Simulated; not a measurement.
# Mn2K2As2, r2SCAN: a self-consistent calculation at fixed positions

Program: an electronic-structure code (development build), plane waves with its own PAW datasets. The cell is a known structure type with other elements put in, then strained and with its atoms displaced. It was generated, and needn't be a real material.

## Input

Lengths are in Å, energies in eV and positions fractional. Keys for the starting density, mixing and convergence are left out.

```yaml
crystal:
  lattice:
    - [4.304269, 0.002925, -0.013801]
    - [0.002925, 4.293642, 0.009369]
    - [-0.024754, 0.016805, 7.852081]
  atoms:
    - { symbol: Mn, position: [0.0065, 0.997479, 0.99558] }
    - { symbol: Mn, position: [0.509107, 0.511823, 0.000827] }
    - { symbol: K, position: [0.500388, 0.993118, 0.648494] }
    - { symbol: K, position: [0.012237, 0.482173, 0.366477] }
    - { symbol: As, position: [0.49785, 0.015554, 0.187672] }
    - { symbol: As, position: [0.98787, 0.508309, 0.820752] }
kpoints:
  mp_grid: { grid: [4, 4, 3], shift: [0.5, 0.0, 0.0] }
magnetization:
  spin_polarized: false
scf:
  occupations: { method: fermi_dirac, width: 0.0573 }
  lower_state_search: "off"
hamiltonian:
  pseudopotentials: { kind: paw }
  xc: r2scan
basis:
  ecutwfc: 500
```

## Result

- Free energy: -20621.0936 eV per cell, -3436.8489 eV per atom (its zero depends on the PAW datasets)
- Energy extrapolated to zero smearing: -20621.0529 eV per cell
- Valence electrons: 78
- k-points at the start of the run: 24
- Spin: not polarised

Electrons near each atom are the smooth valence density's integral over a sphere (radii in Å: Mn 1.40, K 1.40, As 1.40). The spheres may overlap, only waves up to 11 Å⁻¹ are summed, and the values aren't ionic charges.

| Atom | Electrons |
|---|---|
| Mn 1 | 14.26 |
| Mn 2 | 14.26 |
| K 3 | 7.87 |
| K 4 | 7.86 |
| As 5 | 14.11 |
| As 6 | 14.18 |

Long-wave Fourier components of the smooth valence density, as the integral over the cell of the density times exp(-iG·r), in electrons:

| h k l | d, Å | Re | Im |
|---|---|---|---|
| 0 0 1 | 7.852 | 29.6 | 0.48 |
| 1 0 0 | 4.304 | -0.04 | 0.49 |
| 0 1 0 | 4.294 | 0.03 | 0.12 |
| 0 0 2 | 3.926 | 5.37 | 1.61 |
| 1 0 -1 | 3.784 | 1.40 | -11.4 |
| 0 1 1 | 3.774 | -2.43 | -10.2 |
| 1 0 1 | 3.764 | -1.15 | 13.0 |
| 0 1 -1 | 3.760 | 2.16 | 12.5 |
| 1 1 0 | 3.042 | -9.74 | -1.41 |
| 1 -1 0 | 3.038 | -9.45 | -1.69 |
| 1 0 -2 | 2.910 | 1.94 | -24.9 |
| 0 1 2 | 2.904 | -1.95 | -22.0 |
| 1 0 2 | 2.891 | 1.40 | 24.4 |
| 0 1 -2 | 2.891 | -1.29 | 24.5 |

This state isn't known to be the ground state. Spin polarisation was switched off, and a magnetic state may lie much lower.
